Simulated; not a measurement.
# V2Nd2, PBE +U: a self-consistent calculation at fixed positions

Program: an electronic-structure code (development build), plane waves with its own PAW datasets. The cell is a known structure type with other elements put in, at an estimated volume. It was generated, and needn't be a real material.

## Input

Lengths are in Å, energies in eV and positions fractional. Keys for the starting density, mixing and convergence are left out.

```yaml
crystal:
  lattice:
    - [3.65022189, 0.0, 3.65022189]
    - [0.0, 3.65022189, 0.0]
    - [3.65022189, 0.0, -3.65022189]
  atoms:
    - { symbol: V, position: [0.0, 0.0, 0.0], spin: 2.0 }
    - { symbol: V, position: [0.5, 0.0, 0.5], spin: -2.0 }
    - { symbol: Nd, position: [0.0, 0.5, 0.5], spin: 3.0 }
    - { symbol: Nd, position: [0.5, 0.5, 0.0], spin: -3.0 }
kpoints:
  mp_grid: { grid: [4, 5, 4], shift: [0.5, 0.0, 0.5] }
magnetization:
  spin_polarized: true
scf:
  occupations: { method: fermi_dirac }
hamiltonian:
  pseudopotentials: { kind: paw }
  xc: pbe
  hubbard:
    projectors: all-electron-ortho-atomic
    sites:
      - { species: Nd, l: f, u: 7.54, j: 0.41 }
      - { species: V, l: d, u: 2.72, j: 0.5 }
basis:
  ecutwfc: 420
```

## Result

- Free energy: -20481.8936 eV per cell, -5120.4734 eV per atom (its zero depends on the PAW datasets)
- Energy extrapolated to zero smearing: -20481.8286 eV per cell
- Valence electrons: 54
- k-points at the start of the run: 40 (the crystal's symmetry wasn't imposed)
- Spin: collinear
- Total spin moment of the cell: about 0.0 μB

Electrons near each atom are the smooth valence density's integral over a sphere (radii in Å: V 1.40, Nd 1.40). The spheres may overlap, only waves up to 11 Å⁻¹ are summed, and the values aren't ionic charges. The spin moments are the program's own, from other spheres that don't overlap.

| Atom | Electrons | Spin moment, μB |
|---|---|---|
| V 1 | 11.90 | 2.93 |
| V 2 | 11.90 | -2.93 |
| Nd 3 | 11.58 | 3.07 |
| Nd 4 | 11.58 | -3.07 |

Long-wave Fourier components of the smooth valence density, as its integral over the cell times exp(-iG·r), in electrons:

| h k l | d, Å | Re | Im |
|---|---|---|---|
| 0 1 0 | 3.650 | 2.79 | 0.00 |
| 1 0 1 | 3.650 | 2.79 | 0.00 |
| 1 0 -1 | 3.650 | 2.79 | 0.00 |
| 0 0 2 | 2.581 | 25.2 | 0.00 |
| 1 1 1 | 2.581 | 25.2 | 0.00 |
| 1 1 -1 | 2.581 | 25.2 | 0.00 |
| 1 -1 1 | 2.581 | 25.2 | 0.00 |
| 1 -1 -1 | 2.581 | 25.2 | 0.00 |
| 2 0 0 | 2.581 | 25.2 | 0.00 |
| 0 1 2 | 2.107 | 5.03 | 0.00 |
| 0 1 -2 | 2.107 | 5.03 | 0.00 |
| 2 1 0 | 2.107 | 5.00 | 0.00 |
| 2 -1 0 | 2.107 | 5.01 | 0.00 |
| 0 2 0 | 1.825 | 15.1 | 0.00 |

This state isn't known to be the ground state. An open f shell has many self-consistent states, and a run often ends in a higher one.
